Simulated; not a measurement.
# In2ZnTe4, a composed functional: a self-consistent calculation at fixed positions

Program: an electronic-structure code (development build), plane waves with its own PAW datasets. The cell is a known structure type with other elements put in, at an estimated volume, with no exact symmetry. It was generated, and needn't be a real material.

## Input

Lengths are in Å, energies in eV and positions fractional. Keys for the starting density, mixing and convergence are left out.

```yaml
crystal:
  lattice:
    - [-0.01116015, 6.16227298, -0.00633512]
    - [6.15762258, -0.01116015, -0.00042698]
    - [3.07366628, 3.08200812, -6.27594779]
  atoms:
    - { symbol: In, position: [0.483508, 0.477214, 0.999512] }
    - { symbol: Zn, position: [0.011913, 0.98903, 0.998325] }
    - { symbol: In, position: [0.731679, 0.252927, 0.512592] }
    - { symbol: Te, position: [0.383923, 0.395803, 0.747662] }
    - { symbol: Te, position: [0.615551, 0.108477, 0.262578] }
    - { symbol: Te, position: [0.884322, 0.889965, 0.742057] }
    - { symbol: Te, position: [0.124226, 0.61609, 0.247374] }
kpoints:
  mp_grid: { grid: [3, 3, 3], shift: [0.5, 0.0, 0.0] }
magnetization:
  spin_polarized: false
scf:
  occupations: { method: fermi_dirac }
  lower_state_search: "off"
hamiltonian:
  pseudopotentials: { kind: paw }
  xc:
    exchange: { pbe: { weight: 1.0, kappa: 1.265, mu: 0.2427 } }
    correlation: lda
basis:
  ecutwfc: 420
```

## Result

- Free energy: -42999.2565 eV per cell, -6142.7509 eV per atom (its zero depends on the PAW datasets)
- Energy extrapolated to zero smearing: -42999.2565 eV per cell
- Valence electrons: 102
- k-points at the start of the run: 14
- Spin: not polarised

Electrons near each atom are the smooth valence density's integral over a sphere (radii in Å: In 1.40, Zn 1.40, Te 1.40). The spheres may overlap, only waves up to 11 Å⁻¹ are summed, and the values aren't ionic charges.

| Atom | Electrons |
|---|---|
| In 1 | 11.67 |
| Zn 2 | 11.16 |
| In 3 | 11.66 |
| Te 4 | 14.36 |
| Te 5 | 14.21 |
| Te 6 | 14.23 |
| Te 7 | 14.27 |

Long-wave Fourier components of the smooth valence density, as its integral over the cell times exp(-iG·r), in electrons:

| h k l | d, Å | Re | Im |
|---|---|---|---|
| 0 0 1 | 6.273 | 9.06 | 1.03 |
| 1 0 1 | 5.535 | 0.33 | -13.1 |
| 0 1 1 | 5.528 | -0.25 | 9.67 |
| 0 1 0 | 5.527 | -0.11 | -10.5 |
| 1 0 0 | 5.527 | -1.79 | 8.14 |
| 1 -1 0 | 4.364 | 9.69 | -0.58 |
| 1 1 1 | 4.348 | 9.58 | 7.54 |
| 1 -1 1 | 3.584 | 26.3 | 42.3 |
| 1 -1 -1 | 3.580 | 26.4 | -43.3 |
| 1 1 2 | 3.576 | 25.0 | -41.4 |
| 1 1 0 | 3.571 | 27.5 | 45.7 |
| 1 0 2 | 3.463 | 0.51 | 5.39 |
| 0 1 2 | 3.460 | 1.05 | -8.36 |
| 0 1 -1 | 3.459 | -1.02 | 8.59 |

This state isn't known to be the ground state.
